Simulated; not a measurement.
# Cl2F4Sr2Bi2, r2SCAN: a self-consistent calculation at fixed positions

Program: an electronic-structure code (development build), plane waves with its own PAW datasets. The cell is a known structure type with other elements put in, at an estimated volume. It was generated, and needn't be a real material.

## Input

Lengths are in Å, energies in eV and positions fractional. Keys for the starting density, mixing and convergence are left out.

```yaml
crystal:
  lattice:
    - [5.675492, 0.0, 0.0]
    - [2.837746, -6.5404, 0.0]
    - [0.0, 0.0, -5.54405]
  atoms:
    - { symbol: Cl, position: [0.7445, 0.511, 0.75] }
    - { symbol: Cl, position: [0.2555, 0.489, 0.25] }
    - { symbol: F, position: [0.247, 0.0, 0.0] }
    - { symbol: F, position: [0.753, 0.0, 0.5] }
    - { symbol: F, position: [0.753, 0.0, 0.0] }
    - { symbol: F, position: [0.247, 0.0, 0.5] }
    - { symbol: Sr, position: [0.405, 0.19, 0.75] }
    - { symbol: Sr, position: [0.595, 0.81, 0.25] }
    - { symbol: Bi, position: [0.0739, 0.8522, 0.75] }
    - { symbol: Bi, position: [0.9261, 0.1478, 0.25] }
kpoints:
  mp_grid: { grid: [4, 3, 3], shift: [0.5, 0.0, 0.5] }
magnetization:
  spin_polarized: false
scf:
  occupations: { method: fermi_dirac }
  lower_state_search: "off"
hamiltonian:
  pseudopotentials: { kind: paw }
  xc: r2scan
basis:
  ecutwfc: 500
```

## Result

- Free energy: -37344.0221 eV per cell, -3734.4022 eV per atom (its zero depends on the PAW datasets)
- Energy extrapolated to zero smearing: -37343.9438 eV per cell
- Valence electrons: 92
- k-points at the start of the run: 12
- Spin: not polarised

Electrons near each atom are the smooth valence density's integral over a sphere (radii in Å: Cl 1.28, F 0.96, Sr 1.40, Bi 1.40). The spheres may overlap, only waves up to 11 Å⁻¹ are summed, and the values aren't ionic charges.

| Atom | Electrons |
|---|---|
| Cl 1 | 6.17 |
| Cl 2 | 6.17 |
| F 3 | 6.85 |
| F 4 | 6.85 |
| F 5 | 6.85 |
| F 6 | 6.85 |
| Sr 7 | 8.08 |
| Sr 8 | 8.08 |
| Bi 9 | 12.90 |
| Bi 10 | 12.90 |

Long-wave Fourier components of the smooth valence density, as its integral over the cell times exp(-iG·r), in electrons:

| h k l | d, Å | Re | Im |
|---|---|---|---|
| 0 1 0 | 6.540 | 35.3 | 0.00 |
| 1 0 0 | 5.207 | 9.13 | 0.00 |
| 1 1 0 | 5.207 | 9.13 | 0.00 |
| 0 1 1 | 4.229 | -5.62 | 0.00 |
| 0 1 -1 | 4.229 | 5.62 | 0.00 |
| 1 0 1 | 3.795 | 6.01 | 0.00 |
| 1 0 -1 | 3.795 | -6.01 | 0.00 |
| 1 1 1 | 3.795 | -6.01 | 0.00 |
| 1 1 -1 | 3.795 | 6.01 | 0.00 |
| 1 2 0 | 3.458 | 6.66 | 0.00 |
| 1 -1 0 | 3.458 | 6.65 | 0.00 |
| 0 2 0 | 3.270 | 18.6 | 0.00 |
| 1 2 1 | 2.934 | -30.6 | 0.00 |
| 1 2 -1 | 2.934 | 30.6 | 0.00 |

This state isn't known to be the ground state.
